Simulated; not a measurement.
# F6Rb2Th, HSE06: a self-consistent calculation at fixed positions

Program: an electronic-structure code (development build), plane waves with its own PAW datasets. The cell is strained, with displaced atoms. It was generated, and needn't be a real material.

## Input

Lengths are in Å, energies in eV and positions fractional. Keys for the starting density, mixing and convergence are left out.

```yaml
crystal:
  lattice:
    - [3.488531, 6.088372, -0.015353]
    - [-3.34481, 6.005394, -0.052004]
    - [0.020492, -0.021744, 3.898605]
  atoms:
    - { symbol: F, position: [0.212829, 0.771738, 0.505314] }
    - { symbol: F, position: [0.825672, 0.963926, 0.464432] }
    - { symbol: F, position: [0.964261, 0.244923, 0.51781] }
    - { symbol: Rb, position: [0.328301, 0.314876, 0.563284] }
    - { symbol: Rb, position: [0.659395, 0.672396, 0.478116] }
    - { symbol: F, position: [0.655826, 0.337675, 0.016672] }
    - { symbol: F, position: [0.378892, 0.023173, 0.989866] }
    - { symbol: F, position: [0.965409, 0.673174, 0.987331] }
    - { symbol: Th, position: [0.015808, 0.977024, 0.989789] }
kpoints:
  mp_grid: { grid: [2, 2, 3], shift: [0, 0, 0] }
magnetization:
  spin_polarized: false
scf:
  occupations: { method: gaussian, width: 0.104 }
hamiltonian:
  pseudopotentials: { kind: paw }
  xc: hse06
basis:
  ecutwfc: 420
```

## Result

The hybrid ran on the mesh above. Its free energy and density were then corrected to a 3×3×5 mesh, by adding the change that a PBE run showed between the two meshes.

- Free energy: -24639.3489 eV per cell, -2737.7054 eV per atom (its zero depends on the PAW datasets)
- Valence electrons: 72
- k-points at the start of the run: 8
- Spin: not polarised

Electrons near each atom are the smooth valence density's integral over a sphere (radii in Å: F 0.96, Rb 1.40, Th 1.40). The spheres may overlap, only waves up to 11 Å⁻¹ are summed, and the values aren't ionic charges.

| Atom | Electrons |
|---|---|
| F 1 | 6.78 |
| F 2 | 6.78 |
| F 3 | 6.74 |
| Rb 4 | 7.49 |
| Rb 5 | 7.49 |
| F 6 | 6.71 |
| F 7 | 6.72 |
| F 8 | 6.75 |
| Th 9 | 8.31 |

Long-wave Fourier components of the smooth valence density, as its integral over the cell times exp(-iG·r), in electrons:

| h k l | d, Å | Re | Im |
|---|---|---|---|
| 1 1 0 | 6.045 | 7.33 | 1.93 |
| 1 0 0 | 6.010 | 10.2 | 2.32 |
| 0 1 0 | 5.887 | 9.75 | 1.53 |
| 0 0 1 | 3.898 | -4.74 | 1.51 |
| 2 1 0 | 3.508 | 8.00 | 8.42 |
| 1 2 0 | 3.435 | -1.43 | -1.33 |
| 1 -1 0 | 3.416 | 3.88 | -8.87 |
| 1 1 -1 | 3.293 | -1.72 | 3.41 |
| 1 0 1 | 3.276 | 1.61 | 1.24 |
| 0 1 -1 | 3.273 | -0.23 | -0.50 |
| 1 0 -1 | 3.265 | -6.46 | 0.43 |
| 1 1 1 | 3.259 | -2.23 | 0.03 |
| 0 1 1 | 3.228 | 3.70 | -2.26 |
| 2 2 0 | 3.023 | 2.90 | 1.10 |

This state isn't known to be the ground state.
